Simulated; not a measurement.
# Br2Cr, LC-ωPBE: a self-consistent calculation at fixed positions

Program: an electronic-structure code (development build), plane waves with its own PAW datasets. The cell is a known structure type with other elements put in, at an estimated volume. It was generated, and needn't be a real material.

## Input

Lengths are in Å, energies in eV and positions fractional. Keys for the starting density, mixing and convergence are left out.

```yaml
crystal:
  lattice:
    - [0.0, 2.789023, 2.789023]
    - [2.789023, 0.0, 2.789023]
    - [2.789023, 2.789023, 0.0]
  atoms:
    - { symbol: Br, position: [0.25, 0.25, 0.25] }
    - { symbol: Br, position: [0.75, 0.75, 0.75] }
    - { symbol: Cr, position: [0.0, 0.0, 0.0] }
kpoints:
  mp_grid: { grid: [3, 3, 3], shift: [0, 0, 0] }
magnetization:
  spin_polarized: false
scf:
  occupations: { method: fermi_dirac }
hamiltonian:
  pseudopotentials: { kind: paw }
  xc: lc_wpbe
basis:
  ecutwfc: 420
```

## Result

The hybrid ran on the mesh above. Its free energy and density were then corrected to a 6×6×6 mesh, by adding the change that a PBE run showed between the two meshes.

- Free energy: -8942.8685 eV per cell, -2980.9562 eV per atom (its zero depends on the PAW datasets)
- Valence electrons: 28
- k-points at the start of the run: 4
- Spin: not polarised

Electrons near each atom are the smooth valence density's integral over a sphere (radii in Å: Br 1.40, Cr 1.40). The spheres may overlap, only waves up to 11 Å⁻¹ are summed, and the values aren't ionic charges.

| Atom | Electrons |
|---|---|
| Br 1 | 6.71 |
| Br 2 | 6.71 |
| Cr 3 | 14.14 |

Long-wave Fourier components of the smooth valence density, as its integral over the cell times exp(-iG·r), in electrons:

| h k l | d, Å | Re | Im |
|---|---|---|---|
| 0 0 1 | 3.220 | 9.91 | 0.00 |
| 0 1 0 | 3.220 | 9.91 | 0.00 |
| 1 0 0 | 3.220 | 9.91 | 0.00 |
| 1 1 1 | 3.220 | 9.91 | 0.00 |
| 0 1 1 | 2.789 | 3.97 | 0.00 |
| 1 0 1 | 2.789 | 3.97 | 0.00 |
| 1 1 0 | 2.789 | 3.97 | 0.00 |
| 1 2 1 | 1.972 | 7.97 | 0.00 |
| 2 1 1 | 1.972 | 7.97 | 0.00 |
| 0 1 -1 | 1.972 | 7.97 | 0.00 |
| 1 0 -1 | 1.972 | 7.97 | 0.00 |
| 1 1 2 | 1.972 | 7.97 | 0.00 |
| 1 -1 0 | 1.972 | 7.97 | 0.00 |
| 0 1 2 | 1.682 | 5.26 | 0.00 |

This state isn't known to be the ground state.
